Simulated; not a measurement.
# Ru2C2O6, a composed functional: a self-consistent calculation at fixed positions

Program: an electronic-structure code (development build), plane waves with its own PAW datasets. The cell is a known structure type with other elements put in, at an estimated volume. It was generated, and needn't be a real material.

## Input

Lengths are in Å, energies in eV and positions fractional. Keys for the starting density, mixing and convergence are left out.

```yaml
crystal:
  lattice:
    - [4.67902093, 0.0, 0.0]
    - [-2.33951096, 4.05215135, 0.0]
    - [-2.33951096, 1.35071381, 4.98336941]
  atoms:
    - { symbol: Ru, position: [0.0, 0.0, 0.0] }
    - { symbol: Ru, position: [0.5, 0.5, 0.5] }
    - { symbol: C, position: [0.25, 0.75, 0.75] }
    - { symbol: C, position: [0.75, 0.25, 0.25] }
    - { symbol: O, position: [0.9701, 0.4701, 0.75] }
    - { symbol: O, position: [0.5299, 0.75, 0.75] }
    - { symbol: O, position: [0.25, 0.0299, 0.75] }
    - { symbol: O, position: [0.0299, 0.5299, 0.25] }
    - { symbol: O, position: [0.4701, 0.25, 0.25] }
    - { symbol: O, position: [0.75, 0.9701, 0.25] }
kpoints:
  mp_grid: { grid: [5, 5, 4], shift: [0.0, 0.0, 0.0] }
magnetization:
  spin_polarized: false
scf:
  occupations: { method: gaussian, width: 0.0294 }
  lower_state_search: "off"
hamiltonian:
  pseudopotentials: { kind: paw }
  xc:
    exchange: { pbe: { weight: 1.0, kappa: 0.834, mu: 0.2339 } }
    correlation: lyp
basis:
  ecutwfc: 420
```

## Result

- Free energy: -15687.1752 eV per cell, -1568.7175 eV per atom (its zero depends on the PAW datasets)
- Energy extrapolated to zero smearing: -15687.1752 eV per cell
- Valence electrons: 76
- k-points at the start of the run: 33
- Spin: not polarised

Electrons near each atom are the smooth valence density's integral over a sphere (radii in Å: Ru 1.40, C 1.06, O 0.95). The spheres may overlap, only waves up to 11 Å⁻¹ are summed, and the values aren't ionic charges.

| Atom | Electrons |
|---|---|
| Ru 1 | 15.26 |
| Ru 2 | 15.26 |
| C 3 | 5.70 |
| C 4 | 5.70 |
| O 5 | 5.97 |
| O 6 | 5.97 |
| O 7 | 5.97 |
| O 8 | 5.97 |
| O 9 | 5.97 |
| O 10 | 5.97 |

Long-wave Fourier components of the smooth valence density, as its integral over the cell times exp(-iG·r), in electrons:

| h k l | d, Å | Re | Im |
|---|---|---|---|
| 1 0 -1 | 3.562 | 11.2 | 0.00 |
| 1 -1 0 | 3.562 | 11.2 | 0.00 |
| 0 1 1 | 3.562 | 11.2 | 0.00 |
| 0 1 -1 | 2.747 | 26.6 | 0.00 |
| 1 0 1 | 2.747 | 26.6 | 0.00 |
| 1 -1 -2 | 2.747 | 26.6 | 0.00 |
| 0 0 2 | 2.492 | -10.2 | 0.00 |
| 1 1 0 | 2.340 | 8.18 | 0.00 |
| 1 -2 -1 | 2.340 | 8.18 | 0.00 |
| 2 -1 -1 | 2.340 | 8.18 | 0.00 |
| 1 1 1 | 2.118 | 15.1 | 0.00 |
| 2 -1 0 | 2.118 | -15.1 | 0.00 |
| 2 -1 -2 | 2.118 | 15.1 | 0.00 |
| 1 1 -1 | 2.118 | -15.1 | 0.00 |

This state isn't known to be the ground state.
